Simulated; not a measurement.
# Ce2Os4, PBE: a self-consistent calculation at fixed positions

Program: an electronic-structure code (development build), plane waves with its own PAW datasets. The cell matches entry 1524182 of the Crystallography Open Database, at 1.020 times its volume per atom.

## Input

Lengths are in Å, energies in eV and positions fractional. Keys for the starting density, mixing and convergence are left out.

```yaml
crystal:
  lattice:
    - [0.0, 3.812727, 3.812727]
    - [3.812727, 0.0, 3.812727]
    - [3.812727, 3.812727, 0.0]
  atoms:
    - { symbol: Ce, position: [0.0, 0.0, 0.0] }
    - { symbol: Ce, position: [0.25, 0.25, 0.25] }
    - { symbol: Os, position: [0.625, 0.625, 0.625] }
    - { symbol: Os, position: [0.125, 0.625, 0.625] }
    - { symbol: Os, position: [0.625, 0.625, 0.125] }
    - { symbol: Os, position: [0.625, 0.125, 0.625] }
kpoints:
  mp_grid: { grid: [4, 4, 4], shift: [0.0, 0.0, 0.0] }
magnetization:
  spin_polarized: false
scf:
  occupations: { method: fermi_dirac }
  lower_state_search: "off"
hamiltonian:
  pseudopotentials: { kind: paw }
  xc: pbe
basis:
  ecutwfc: 420
```

## Result

- Free energy: -58690.7893 eV per cell, -9781.7982 eV per atom (its zero depends on the PAW datasets)
- Energy extrapolated to zero smearing: -58690.6548 eV per cell
- Valence electrons: 88
- k-points at the start of the run: 8
- Spin: not polarised

Electrons near each atom are the smooth valence density's integral over a sphere (radii in Å: Ce 1.40, Os 1.40). The spheres may overlap, only waves up to 11 Å⁻¹ are summed, and the values aren't ionic charges.

| Atom | Electrons |
|---|---|
| Ce 1 | 9.49 |
| Ce 2 | 9.49 |
| Os 3 | 14.97 |
| Os 4 | 14.97 |
| Os 5 | 14.97 |
| Os 6 | 14.97 |

Long-wave Fourier components of the smooth valence density, as its integral over the cell times exp(-iG·r), in electrons:

| h k l | d, Å | Re | Im |
|---|---|---|---|
| 0 1 0 | 4.403 | -9.70 | 9.70 |
| 1 0 0 | 4.403 | -9.70 | 9.70 |
| 1 1 1 | 4.403 | -9.70 | -9.70 |
| 0 0 1 | 4.403 | -9.70 | 9.70 |
| 1 1 2 | 2.696 | 7.25 | 0.00 |
| 1 2 1 | 2.696 | 7.25 | 0.00 |
| 1 -1 0 | 2.696 | 7.25 | 0.00 |
| 2 1 1 | 2.696 | 7.25 | 0.00 |
| 0 1 -1 | 2.696 | 7.25 | 0.00 |
| 1 0 -1 | 2.696 | 7.25 | 0.00 |
| 0 2 1 | 2.299 | 11.6 | 11.6 |
| 1 2 2 | 2.299 | 11.6 | -11.6 |
| 2 0 1 | 2.299 | 11.6 | 11.6 |
| 2 1 2 | 2.299 | 11.6 | -11.6 |

This state isn't known to be the ground state.
